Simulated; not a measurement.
# Ge2WRu2, PBE: a self-consistent calculation at fixed positions

Program: an electronic-structure code (development build), plane waves with its own PAW datasets. The cell is a known structure type with other elements put in, then strained and with its atoms displaced. It was generated, and needn't be a real material.

## Input

Lengths are in Å, energies in eV and positions fractional. Keys for the starting density, mixing and convergence are left out.

```yaml
crystal:
  lattice:
    - [0.081513, 4.147651, -0.000743]
    - [4.184726, 0.081513, 0.071512]
    - [2.04975, 2.115448, -4.491436]
  atoms:
    - { symbol: Ge, position: [0.382193, 0.403231, 0.251385] }
    - { symbol: Ge, position: [0.657624, 0.639877, 0.730885] }
    - { symbol: W, position: [0.023917, 0.0387, 0.974462] }
    - { symbol: Ru, position: [0.724282, 0.222909, 0.508644] }
    - { symbol: Ru, position: [0.255783, 0.741909, 0.506726] }
kpoints:
  mp_grid: { grid: [5, 5, 4], shift: [0.5, 0.5, 0.5] }
magnetization:
  spin_polarized: false
scf:
  occupations: { method: fermi_dirac }
  lower_state_search: "off"
hamiltonian:
  pseudopotentials: { kind: paw }
  xc: pbe
basis:
  ecutwfc: 420
```

## Result

- Free energy: -30728.9569 eV per cell, -6145.7914 eV per atom (its zero depends on the PAW datasets)
- Energy extrapolated to zero smearing: -30728.8719 eV per cell
- Valence electrons: 74
- k-points at the start of the run: 50
- Spin: not polarised

Electrons near each atom are the smooth valence density's integral over a sphere (radii in Å: Ge 1.40, W 1.40, Ru 1.40). The spheres may overlap, only waves up to 11 Å⁻¹ are summed, and the values aren't ionic charges.

| Atom | Electrons |
|---|---|
| Ge 1 | 13.74 |
| Ge 2 | 13.93 |
| W 3 | 11.99 |
| Ru 4 | 15.57 |
| Ru 5 | 15.60 |

Long-wave Fourier components of the smooth valence density, as its integral over the cell times exp(-iG·r), in electrons:

| h k l | d, Å | Re | Im |
|---|---|---|---|
| 0 0 1 | 4.525 | -16.7 | 2.80 |
| 0 1 0 | 3.847 | -5.67 | 0.10 |
| 1 0 1 | 3.771 | -4.35 | 1.21 |
| 1 0 0 | 3.767 | -7.32 | 0.25 |
| 0 1 1 | 3.745 | -5.83 | 0.25 |
| 1 1 1 | 3.003 | 6.91 | -8.10 |
| 1 -1 0 | 2.888 | 6.97 | 1.76 |
| 1 1 0 | 2.531 | 20.4 | 0.74 |
| 0 1 -1 | 2.488 | 16.4 | -4.81 |
| 1 1 2 | 2.474 | 19.5 | 1.07 |
| 1 -1 1 | 2.463 | 21.9 | -0.03 |
| 1 0 2 | 2.441 | 16.7 | 0.82 |
| 1 0 -1 | 2.437 | 20.2 | -3.97 |
| 1 -1 -1 | 2.406 | 17.4 | -0.22 |

This state isn't known to be the ground state.
